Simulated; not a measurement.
# Rb4Nb4O12, PBE: a self-consistent calculation at fixed positions

Program: an electronic-structure code (development build), plane waves with its own PAW datasets. The cell is a slab in vacuum. It was generated, and needn't be a real material.

## Input

Lengths are in Å, energies in eV and positions fractional. Keys for the starting density, mixing and convergence are left out.

```yaml
crystal:
  lattice:
    - [3.972715, 0.0, 0.0]
    - [-0.072604, 3.868521, 0.0]
    - [0.0, 0.0, 31.41665278]
  atoms:
    - { symbol: Rb, position: [0.046886, 0.98614, 0.33404197] }
    - { symbol: Rb, position: [0.028908, 0.958063, 0.47107358] }
    - { symbol: Rb, position: [0.042028, 0.955208, 0.60769637] }
    - { symbol: Rb, position: [0.080416, 0.946262, 0.74174143] }
    - { symbol: Nb, position: [0.508247, 0.502657, 0.26995441] }
    - { symbol: Nb, position: [0.524418, 0.478674, 0.40359908] }
    - { symbol: Nb, position: [0.5431, 0.456646, 0.54125802] }
    - { symbol: Nb, position: [0.566789, 0.410379, 0.6766046] }
    - { symbol: O, position: [0.482828, 0.472653, 0.32576964] }
    - { symbol: O, position: [0.546548, 0.457243, 0.4633123] }
    - { symbol: O, position: [0.52926, 0.449107, 0.60042456] }
    - { symbol: O, position: [0.574635, 0.4579, 0.73389013] }
    - { symbol: O, position: [0.506065, 0.988848, 0.25825857] }
    - { symbol: O, position: [0.520852, 0.967358, 0.39653263] }
    - { symbol: O, position: [0.525584, 0.955243, 0.53752319] }
    - { symbol: O, position: [0.576452, 0.940853, 0.67182799] }
    - { symbol: O, position: [0.009856, 0.492119, 0.26110634] }
    - { symbol: O, position: [0.014225, 0.452196, 0.39275467] }
    - { symbol: O, position: [0.05501, 0.481678, 0.53745755] }
    - { symbol: O, position: [0.058813, 0.413912, 0.67296823] }
kpoints:
  mp_grid: { grid: [5, 5, 1], shift: [0.5, 0.5, 0.0] }
magnetization:
  spin_polarized: false
scf:
  occupations: { method: fermi_dirac }
hamiltonian:
  pseudopotentials: { kind: paw }
  xc: pbe
basis:
  ecutwfc: 420
efield:
  axis: 3
  dipole_correction: true
  amplitude: -0.008
```

## Result

- Free energy: -38104.8388 eV per cell, -1905.2419 eV per atom (its zero depends on the PAW datasets)
- Energy extrapolated to zero smearing: -38104.8344 eV per cell
- Valence electrons: 160
- k-points at the start of the run: 13
- Spin: not polarised

Electrons near each atom are the smooth valence density's integral over a sphere (radii in Å: Rb 1.40, Nb 1.40, O 0.95). The spheres may overlap, only waves up to 11 Å⁻¹ are summed, and the values aren't ionic charges.

| Atom | Electrons |
|---|---|
| Rb 1 | 7.62 |
| Rb 2 | 7.57 |
| Rb 3 | 7.59 |
| Rb 4 | 7.53 |
| Nb 5 | 12.28 |
| Nb 6 | 12.04 |
| Nb 7 | 12.17 |
| Nb 8 | 12.42 |
| O 9 | 5.82 |
| O 10 | 5.71 |
| O 11 | 5.73 |
| O 12 | 5.73 |
| O 13 | 5.74 |
| O 14 | 5.80 |
| O 15 | 5.81 |
| O 16 | 5.84 |
| O 17 | 5.71 |
| O 18 | 5.74 |
| O 19 | 5.77 |
| O 20 | 5.78 |

Long-wave Fourier components of the smooth valence density, as its integral over the cell times exp(-iG·r), in electrons:

| h k l | d, Å | Re | Im |
|---|---|---|---|
| 0 0 1 | 31.417 | -92.6 | -3.24 |
| 0 0 2 | 15.708 | -14.6 | -1.85 |
| 0 0 3 | 10.472 | 31.5 | 4.83 |
| 0 0 4 | 7.854 | 12.4 | 2.23 |
| 0 0 5 | 6.283 | -16.7 | -4.05 |
| 0 0 6 | 5.236 | -15.3 | -12.8 |
| 0 0 7 | 4.488 | 17.3 | 30.6 |
| 1 0 0 | 3.972 | -31.0 | 4.53 |
| 1 0 1 | 3.941 | 14.6 | 1.24 |
| 1 0 -1 | 3.941 | 22.1 | -8.07 |
| 0 0 8 | 3.927 | 4.98 | -23.7 |
| 0 1 0 | 3.869 | -29.6 | -7.88 |
| 1 0 2 | 3.851 | 6.01 | 1.49 |
| 1 0 -2 | 3.851 | -1.06 | 0.15 |

This state isn't known to be the ground state.
